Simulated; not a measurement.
# Ba4Au4, PBE: a self-consistent calculation at fixed positions

Program: an electronic-structure code (development build), plane waves with its own PAW datasets. The cell is strained, with displaced atoms. It was generated, and needn't be a real material.

## Input

Lengths are in Å, energies in eV and positions fractional. Keys for the starting density, mixing and convergence are left out.

```yaml
crystal:
  lattice:
    - [8.331524, 0.076417, 0.037681]
    - [0.045229, 4.793061, 0.040433]
    - [0.028914, 0.05242, 6.310534]
  atoms:
    - { symbol: Ba, position: [0.187564, 0.213955, 0.63186] }
    - { symbol: Ba, position: [0.299879, 0.734674, 0.143557] }
    - { symbol: Ba, position: [0.677187, 0.268702, 0.87844] }
    - { symbol: Ba, position: [0.805067, 0.748185, 0.353269] }
    - { symbol: Au, position: [0.049168, 0.234385, 0.156359] }
    - { symbol: Au, position: [0.447974, 0.731246, 0.655104] }
    - { symbol: Au, position: [0.536919, 0.258938, 0.365696] }
    - { symbol: Au, position: [0.97745, 0.741642, 0.888078] }
kpoints:
  mp_grid: { grid: [2, 4, 3], shift: [0.0, 0.0, 0.5] }
magnetization:
  spin_polarized: false
scf:
  occupations: { method: fermi_dirac }
  lower_state_search: "off"
hamiltonian:
  pseudopotentials: { kind: paw }
  xc: pbe
basis:
  ecutwfc: 420
```

## Result

- Free energy: -76400.9638 eV per cell, -9550.1205 eV per atom (its zero depends on the PAW datasets)
- Energy extrapolated to zero smearing: -76400.8736 eV per cell
- Valence electrons: 116
- k-points at the start of the run: 14
- Spin: not polarised

Electrons near each atom are the smooth valence density's integral over a sphere (radii in Å: Ba 1.40, Au 1.40). The spheres may overlap, only waves up to 11 Å⁻¹ are summed, and the values aren't ionic charges.

| Atom | Electrons |
|---|---|
| Ba 1 | 7.40 |
| Ba 2 | 7.42 |
| Ba 3 | 7.38 |
| Ba 4 | 7.39 |
| Au 5 | 17.86 |
| Au 6 | 17.84 |
| Au 7 | 17.84 |
| Au 8 | 17.84 |

Long-wave Fourier components of the smooth valence density, as its integral over the cell times exp(-iG·r), in electrons:

| h k l | d, Å | Re | Im |
|---|---|---|---|
| 1 0 0 | 8.330 | 0.15 | -4.87 |
| 0 0 1 | 6.310 | 2.03 | -2.94 |
| 1 0 1 | 5.051 | 34.8 | -3.46 |
| 1 0 -1 | 5.008 | 30.9 | 3.84 |
| 0 1 0 | 4.792 | -2.00 | 0.15 |
| 1 1 0 | 4.187 | 5.48 | 0.15 |
| 2 0 0 | 4.165 | 35.2 | -3.54 |
| 1 -1 0 | 4.121 | 2.38 | -2.96 |
| 0 1 1 | 3.847 | -27.9 | 2.69 |
| 0 1 -1 | 3.786 | 28.2 | 5.79 |
| 1 1 1 | 3.520 | 2.90 | 5.06 |
| 2 0 1 | 3.490 | -9.10 | -2.06 |
| 1 -1 -1 | 3.466 | -2.99 | 1.48 |
| 2 0 -1 | 3.462 | 12.9 | -2.88 |

This state isn't known to be the ground state.
